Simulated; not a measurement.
# Pb4F8, a composed functional: a self-consistent calculation at fixed positions

Program: an electronic-structure code (development build), plane waves with its own PAW datasets. The cell is a known structure type with other elements put in, then strained and with its atoms displaced. It was generated, and needn't be a real material.

## Input

Lengths are in Å, energies in eV and positions fractional. Keys for the starting density, mixing and convergence are left out.

```yaml
crystal:
  lattice:
    - [3.114777, 0.078491, 5.803273]
    - [0.039643, 5.879653, 0.057061]
    - [-6.446606, -0.045133, -0.010209]
  atoms:
    - { symbol: Pb, position: [0.080095, 0.038458, 0.820972] }
    - { symbol: Pb, position: [0.513052, 0.543956, 0.68128] }
    - { symbol: Pb, position: [0.954942, 0.079963, 0.19432] }
    - { symbol: Pb, position: [0.53575, 0.509618, 0.285035] }
    - { symbol: F, position: [0.232924, 0.233729, 0.11177] }
    - { symbol: F, position: [0.274099, 0.714182, 0.364565] }
    - { symbol: F, position: [0.755554, 0.843996, 0.846248] }
    - { symbol: F, position: [0.695351, 0.231349, 0.597776] }
    - { symbol: F, position: [0.311121, 0.726872, 0.891693] }
    - { symbol: F, position: [0.21271, 0.189795, 0.548212] }
    - { symbol: F, position: [0.66351, 0.294963, 0.102195] }
    - { symbol: F, position: [0.762128, 0.828781, 0.405639] }
kpoints:
  mp_grid: { grid: [3, 3, 3], shift: [0.5, 0.5, 0.5] }
magnetization:
  spin_polarized: false
scf:
  occupations: { method: fermi_dirac }
  lower_state_search: "off"
hamiltonian:
  pseudopotentials: { kind: paw }
  xc: { exchange: { b88: 0.34, rpw86: 0.66 }, correlation: lyp }
basis:
  ecutwfc: 420
```

## Result

- Free energy: -54361.7425 eV per cell, -4530.1452 eV per atom (its zero depends on the PAW datasets)
- Energy extrapolated to zero smearing: -54361.7425 eV per cell
- Valence electrons: 112
- k-points at the start of the run: 14
- Spin: not polarised

Electrons near each atom are the smooth valence density's integral over a sphere (radii in Å: Pb 1.40, F 0.96). The spheres may overlap, only waves up to 11 Å⁻¹ are summed, and the values aren't ionic charges.

| Atom | Electrons |
|---|---|
| Pb 1 | 12.02 |
| Pb 2 | 11.98 |
| Pb 3 | 11.98 |
| Pb 4 | 12.03 |
| F 5 | 6.78 |
| F 6 | 6.72 |
| F 7 | 6.69 |
| F 8 | 6.69 |
| F 9 | 6.68 |
| F 10 | 6.68 |
| F 11 | 6.76 |
| F 12 | 6.65 |

Long-wave Fourier components of the smooth valence density, as its integral over the cell times exp(-iG·r), in electrons:

| h k l | d, Å | Re | Im |
|---|---|---|---|
| 0 1 0 | 5.878 | 5.35 | -5.59 |
| 1 0 0 | 5.798 | -7.78 | 0.64 |
| 0 0 1 | 5.675 | -0.97 | -2.61 |
| 1 0 -1 | 5.592 | 7.54 | -2.94 |
| 1 1 0 | 4.168 | 37.1 | -9.00 |
| 1 1 -1 | 4.096 | -0.97 | 0.97 |
| 0 1 -1 | 4.089 | 15.5 | -8.30 |
| 1 -1 0 | 4.088 | 36.6 | 8.94 |
| 0 1 1 | 4.077 | 2.06 | 1.41 |
| 1 -1 -1 | 4.009 | -3.44 | -0.31 |
| 1 0 1 | 3.340 | 10.2 | -3.64 |
| 2 0 -1 | 3.290 | -2.75 | 3.08 |
| 1 0 -2 | 3.223 | -3.86 | -7.87 |
| 0 2 0 | 2.939 | -10.4 | -11.8 |

This state isn't known to be the ground state.
